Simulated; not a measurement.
# Mg6Se6, PBE: a self-consistent calculation at fixed positions

Program: an electronic-structure code (development build), plane waves with its own PAW datasets. The cell is a slab in vacuum. It was generated, and needn't be a real material.

## Input

Lengths are in Å, energies in eV and positions fractional. Keys for the starting density, mixing and convergence are left out.

```yaml
crystal:
  lattice:
    - [3.856154, 0.0, 0.0]
    - [1.954081, -3.327724, 0.0]
    - [0.0, 0.0, 31.89538573]
  atoms:
    - { symbol: Mg, position: [0.099029, 0.113473, 0.23219306] }
    - { symbol: Mg, position: [0.335863, 0.456261, 0.32648146] }
    - { symbol: Mg, position: [0.725041, 0.711225, 0.42970886] }
    - { symbol: Mg, position: [0.088816, 0.995962, 0.52734324] }
    - { symbol: Mg, position: [0.446435, 0.347026, 0.62401023] }
    - { symbol: Mg, position: [0.72959, 0.671597, 0.71193205] }
    - { symbol: Se, position: [0.711346, 0.713616, 0.27257994] }
    - { symbol: Se, position: [0.073282, 0.998904, 0.3696381] }
    - { symbol: Se, position: [0.731895, 0.258785, 0.47537126] }
    - { symbol: Se, position: [0.723404, 0.750228, 0.57201457] }
    - { symbol: Se, position: [0.11879, 0.052269, 0.66661257] }
    - { symbol: Se, position: [0.416301, 0.46656, 0.76780695] }
kpoints:
  mp_grid: { grid: [5, 5, 1], shift: [0.5, 0.5, 0.0] }
magnetization:
  spin_polarized: false
scf:
  occupations: { method: fermi_dirac }
hamiltonian:
  pseudopotentials: { kind: paw }
  xc: pbe
basis:
  ecutwfc: 420
efield:
  axis: 3
  dipole_correction: true
```

## Result

- Free energy: -44365.6130 eV per cell, -3697.1344 eV per atom (its zero depends on the PAW datasets)
- Energy extrapolated to zero smearing: -44365.5487 eV per cell
- Valence electrons: 156
- k-points at the start of the run: 13
- Spin: not polarised

Electrons near each atom are the smooth valence density's integral over a sphere (radii in Å: Mg 1.40, Se 1.40). The spheres may overlap, only waves up to 11 Å⁻¹ are summed, and the values aren't ionic charges.

| Atom | Electrons |
|---|---|
| Mg 1 | 8.98 |
| Mg 2 | 9.09 |
| Mg 3 | 9.05 |
| Mg 4 | 9.48 |
| Mg 5 | 9.03 |
| Mg 6 | 9.05 |
| Se 7 | 15.26 |
| Se 8 | 15.21 |
| Se 9 | 15.45 |
| Se 10 | 15.25 |
| Se 11 | 15.30 |
| Se 12 | 14.77 |

Long-wave Fourier components of the smooth valence density, as its integral over the cell times exp(-iG·r), in electrons:

| h k l | d, Å | Re | Im |
|---|---|---|---|
| 0 0 1 | 31.895 | -81.1 | 2.14 |
| 0 0 2 | 15.948 | -22.9 | -1.76 |
| 0 0 3 | 10.632 | 20.2 | 3.27 |
| 0 0 4 | 7.974 | 19.0 | -3.70 |
| 0 0 5 | 6.379 | -5.38 | -2.56 |
| 0 0 6 | 5.316 | -10.7 | 4.56 |
| 0 0 7 | 4.556 | -8.94 | 4.04 |
| 0 0 8 | 3.987 | 10.7 | -2.69 |
| 0 0 9 | 3.544 | 16.3 | -16.6 |
| 1 1 0 | 3.348 | 13.7 | -18.2 |
| 1 1 1 | 3.330 | -18.7 | 14.8 |
| 1 1 -1 | 3.330 | -0.56 | 4.26 |
| 0 1 0 | 3.328 | 4.49 | 6.24 |
| 1 0 0 | 3.325 | 2.33 | 13.3 |

This state isn't known to be the ground state.
